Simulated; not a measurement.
# Sn4O12Ba4, r2SCAN +U: a self-consistent calculation at fixed positions

Program: an electronic-structure code (development build), plane waves with its own PAW datasets. The cell is a crystal's, with a point defect. It was generated, and needn't be a real material.

## Input

Lengths are in Å, energies in eV and positions fractional. Keys for the starting density, mixing and convergence are left out.

```yaml
crystal:
  lattice:
    - [4.13759528, 4.13759528, 0.0]
    - [-4.13759528, 4.13759528, 0.0]
    - [0.0, 0.0, 8.27519056]
  atoms:
    - { symbol: Sn, position: [0.0, 0.0, 0.0] }
    - { symbol: Sn, position: [0.0, 0.0, 0.5] }
    - { symbol: Sn, position: [0.5, 0.5, 0.011895624] }
    - { symbol: Sn, position: [0.5, 0.5, 0.488104376] }
    - { symbol: O, position: [0.25, 0.75, 0.0] }
    - { symbol: O, position: [0.25, 0.75, 0.5] }
    - { symbol: O, position: [0.75, 0.25, 0.0] }
    - { symbol: O, position: [0.75, 0.25, 0.5] }
    - { symbol: O, position: [0.25, 0.25, 0.0] }
    - { symbol: O, position: [0.25, 0.25, 0.5] }
    - { symbol: O, position: [0.75, 0.75, 0.0] }
    - { symbol: O, position: [0.75, 0.75, 0.5] }
    - { symbol: O, position: [0.0, 0.0, 0.25] }
    - { symbol: O, position: [0.0, 0.0, 0.75] }
    - { symbol: O, position: [0.5, 0.5, 0.25] }
    - { symbol: O, position: [0.5, 0.5, 0.75] }
    - { symbol: Ba, position: [0.5, 0.0, 0.25] }
    - { symbol: Ba, position: [0.5, 0.0, 0.75] }
    - { symbol: Ba, position: [0.0, 0.5, 0.25] }
    - { symbol: Ba, position: [0.0, 0.5, 0.75] }
kpoints:
  mp_grid: { grid: [3, 3, 2], shift: [0.5, 0.5, 0.5] }
magnetization:
  spin_polarized: true
  initial_magnetization: 1.0
scf:
  occupations: { method: fermi_dirac, width: 0.0676 }
hamiltonian:
  pseudopotentials: { kind: paw }
  xc: r2scan
  hubbard:
    projectors: all-electron-ortho-atomic
    sites: [{ species: O, l: p, u_eff: 5.72 }]
basis:
  ecutwfc: 500
total_charge: 1
```

## Result

- Free energy: -54842.2735 eV per cell, -2742.1137 eV per atom (its zero depends on the PAW datasets)
- Energy extrapolated to zero smearing: -54842.2735 eV per cell
- Valence electrons: 167
- k-points at the start of the run: 9 (the crystal's symmetry wasn't imposed)
- Spin: collinear
- Total spin moment of the cell: about 1.0 μB

Electrons near each atom are the smooth valence density's integral over a sphere (radii in Å: Sn 1.40, O 0.95, Ba 1.40). The spheres may overlap, only waves up to 11 Å⁻¹ are summed, and the values aren't ionic charges. The spin moments are the program's own, from other spheres that don't overlap.

| Atom | Electrons | Spin moment, μB |
|---|---|---|
| Sn 1 | 12.51 | 0.00 |
| Sn 2 | 12.51 | 0.00 |
| Sn 3 | 12.57 | 0.00 |
| Sn 4 | 12.57 | 0.00 |
| O 5 | 5.81 | 0.00 |
| O 6 | 5.81 | 0.00 |
| O 7 | 5.81 | 0.00 |
| O 8 | 5.81 | 0.00 |
| O 9 | 5.81 | 0.01 |
| O 10 | 5.81 | 0.01 |
| O 11 | 5.81 | 0.01 |
| O 12 | 5.81 | 0.01 |
| O 13 | 5.81 | 0.00 |
| O 14 | 5.81 | 0.00 |
| O 15 | 5.89 | 0.00 |
| O 16 | 5.52 | 0.84 |
| Ba 17 | 7.33 | 0.00 |
| Ba 18 | 7.33 | 0.01 |
| Ba 19 | 7.33 | 0.00 |
| Ba 20 | 7.33 | 0.01 |

Long-wave Fourier components of the smooth valence density, as its integral over the cell times exp(-iG·r), in electrons:

| h k l | d, Å | Re | Im |
|---|---|---|---|
| 0 0 1 | 8.275 | 0.00 | -2.09 |
| 0 1 0 | 5.851 | 0.32 | 0.00 |
| 1 0 0 | 5.851 | 0.32 | 0.00 |
| 0 1 1 | 4.778 | 0.00 | 1.88 |
| 0 1 -1 | 4.778 | 0.00 | -1.88 |
| 1 0 1 | 4.778 | 0.00 | 1.88 |
| 1 0 -1 | 4.778 | 0.00 | -1.88 |
| 0 0 2 | 4.138 | 39.5 | 0.00 |
| 1 1 0 | 4.138 | 39.1 | 0.00 |
| 1 -1 0 | 4.138 | 38.9 | 0.00 |
| 1 1 1 | 3.701 | 0.00 | -1.57 |
| 1 1 -1 | 3.701 | 0.00 | 1.57 |
| 1 -1 1 | 3.701 | 0.00 | -1.71 |
| 1 -1 -1 | 3.701 | 0.00 | 1.71 |

This state isn't known to be the ground state.
